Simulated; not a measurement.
# Eu2OI2, a composed functional: a self-consistent calculation at fixed positions

Program: an electronic-structure code (development build), plane waves with its own PAW datasets. The cell is a crystal's, with a point defect. It was generated, and needn't be a real material.

## Input

Lengths are in Å, energies in eV and positions fractional. Keys for the starting density, mixing and convergence are left out.

```yaml
crystal:
  lattice:
    - [4.00667, 0.018106, -0.007042]
    - [0.018106, 4.00726, 0.016363]
    - [-0.016199, 0.037644, 9.238388]
  atoms:
    - { symbol: Eu, position: [0.993786, 0.493941, 0.11579], spin: 7.0 }
    - { symbol: Eu, position: [0.524994, 0.966606, 0.893113], spin: 7.0 }
    - { symbol: O, position: [0.485763, 0.493853, 0.987524] }
    - { symbol: I, position: [0.965357, 0.480543, 0.660442] }
    - { symbol: I, position: [0.508389, 0.967394, 0.332434] }
kpoints:
  mp_grid: { grid: [3, 3, 1], shift: [0, 0, 0] }
magnetization:
  spin_polarized: true
scf:
  occupations: { method: gaussian, width: 0.01 }
hamiltonian:
  pseudopotentials: { kind: paw }
  xc:
    exchange: pbe
    correlation: pbe
    exx: [{ coeff: 0.211, omega: 1.049 }, { coeff: 0.101 }]
basis:
  ecutwfc: 420
```

## Result

The hybrid ran on the mesh above. Its free energy and density were then corrected to a 5×5×2 mesh, by adding the change that a PBE run showed between the two meshes.

- Free energy: -33141.1297 eV per cell, -6628.2259 eV per atom (its zero depends on the PAW datasets)
- Valence electrons: 74
- k-points at the start of the run: 5
- Spin: collinear
- Total spin moment of the cell: about 14.0 μB

Electrons near each atom are the smooth valence density's integral over a sphere (radii in Å: Eu 1.40, O 0.95, I 1.40). The spheres may overlap, only waves up to 11 Å⁻¹ are summed, and the values aren't ionic charges. The spin moments are the program's own, from other spheres that don't overlap.

| Atom | Electrons | Spin moment, μB |
|---|---|---|
| Eu 1 | 14.88 | 6.55 |
| Eu 2 | 14.96 | 6.29 |
| O 3 | 5.80 | -0.08 |
| I 4 | 15.11 | -0.01 |
| I 5 | 15.11 | -0.02 |

Long-wave Fourier components of the smooth valence density, as its integral over the cell times exp(-iG·r), in electrons:

| h k l | d, Å | Re | Im |
|---|---|---|---|
| 0 0 1 | 9.238 | 13.4 | -0.55 |
| 0 0 2 | 4.619 | -2.87 | -0.03 |
| 0 1 0 | 4.007 | -5.81 | 2.84 |
| 1 0 0 | 4.006 | -5.42 | 5.23 |
| 0 1 1 | 3.687 | -2.80 | -5.13 |
| 1 0 -1 | 3.680 | -3.32 | -5.61 |
| 1 0 1 | 3.671 | -8.13 | 4.81 |
| 0 1 -1 | 3.665 | -6.00 | 6.94 |
| 0 0 3 | 3.079 | 15.1 | 3.31 |
| 0 1 2 | 3.039 | -9.53 | 35.9 |
| 1 0 -2 | 3.032 | -5.19 | 36.4 |
| 1 0 2 | 3.021 | -4.25 | -38.8 |
| 0 1 -2 | 3.015 | 0.92 | -36.2 |
| 1 1 0 | 2.846 | -32.7 | -5.29 |

This state isn't known to be the ground state.
